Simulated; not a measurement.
# La2F6, r2SCAN: a self-consistent calculation at fixed positions

Program: an electronic-structure code (development build), plane waves with its own PAW datasets. The cell is a slab in vacuum. It was generated, and needn't be a real material.

## Input

Lengths are in Å, energies in eV and positions fractional. Keys for the starting density, mixing and convergence are left out.

```yaml
crystal:
  lattice:
    - [4.064072, 0.0, 0.0]
    - [-0.068286, -6.954416, 0.0]
    - [0.0, 0.0, 19.31540439]
  atoms:
    - { symbol: La, position: [0.742168, 0.255379, 0.55861494] }
    - { symbol: La, position: [0.744593, 0.749007, 0.44204068] }
    - { symbol: F, position: [0.243948, 0.256227, 0.49907747] }
    - { symbol: F, position: [0.256562, 0.75042, 0.49887506] }
    - { symbol: F, position: [0.746179, 0.574148, 0.55993673] }
    - { symbol: F, position: [0.757196, 0.069342, 0.44006327] }
    - { symbol: F, position: [0.747001, 0.934013, 0.55876452] }
    - { symbol: F, position: [0.745202, 0.420172, 0.44159971] }
kpoints:
  mp_grid: { grid: [5, 3, 1], shift: [0.5, 0.5, 0.0] }
magnetization:
  spin_polarized: false
scf:
  occupations: { method: methfessel_paxton, width: 0.0897 }
  lower_state_search: "off"
hamiltonian:
  pseudopotentials: { kind: paw }
  xc: r2scan
efield:
  axis: 3
  dipole_correction: true
  amplitude: -0.026
basis:
  ecutwfc: 500
```

## Result

- Free energy: -17400.0554 eV per cell, -2175.0069 eV per atom (its zero depends on the PAW datasets)
- Energy extrapolated to zero smearing: -17400.0554 eV per cell
- Valence electrons: 64
- k-points at the start of the run: 8
- Spin: not polarised

Electrons near each atom are the smooth valence density's integral over a sphere (radii in Å: La 1.40, F 0.96). The spheres may overlap, only waves up to 11 Å⁻¹ are summed, and the values aren't ionic charges.

| Atom | Electrons |
|---|---|
| La 1 | 8.22 |
| La 2 | 8.21 |
| F 3 | 6.73 |
| F 4 | 6.74 |
| F 5 | 6.74 |
| F 6 | 6.73 |
| F 7 | 6.73 |
| F 8 | 6.73 |

Long-wave Fourier components of the smooth valence density, as its integral over the cell times exp(-iG·r), in electrons:

| h k l | d, Å | Re | Im |
|---|---|---|---|
| 0 0 1 | 19.315 | -60.0 | -0.04 |
| 0 0 2 | 9.658 | 48.9 | 0.10 |
| 0 1 0 | 6.954 | -0.22 | -0.36 |
| 0 1 1 | 6.543 | 1.38 | 0.13 |
| 0 1 -1 | 6.543 | -0.93 | 0.52 |
| 0 0 3 | 6.439 | -33.3 | -0.19 |
| 0 1 2 | 5.644 | -2.04 | 0.09 |
| 0 1 -2 | 5.644 | 1.56 | -0.55 |
| 0 0 4 | 4.829 | 16.7 | 0.32 |
| 0 1 3 | 4.725 | 1.94 | -0.24 |
| 0 1 -3 | 4.725 | -1.41 | 0.43 |
| 1 0 0 | 4.064 | -0.69 | 24.6 |
| 1 0 1 | 3.977 | 0.51 | -21.9 |
| 1 0 -1 | 3.977 | 0.76 | -21.5 |

This state isn't known to be the ground state.
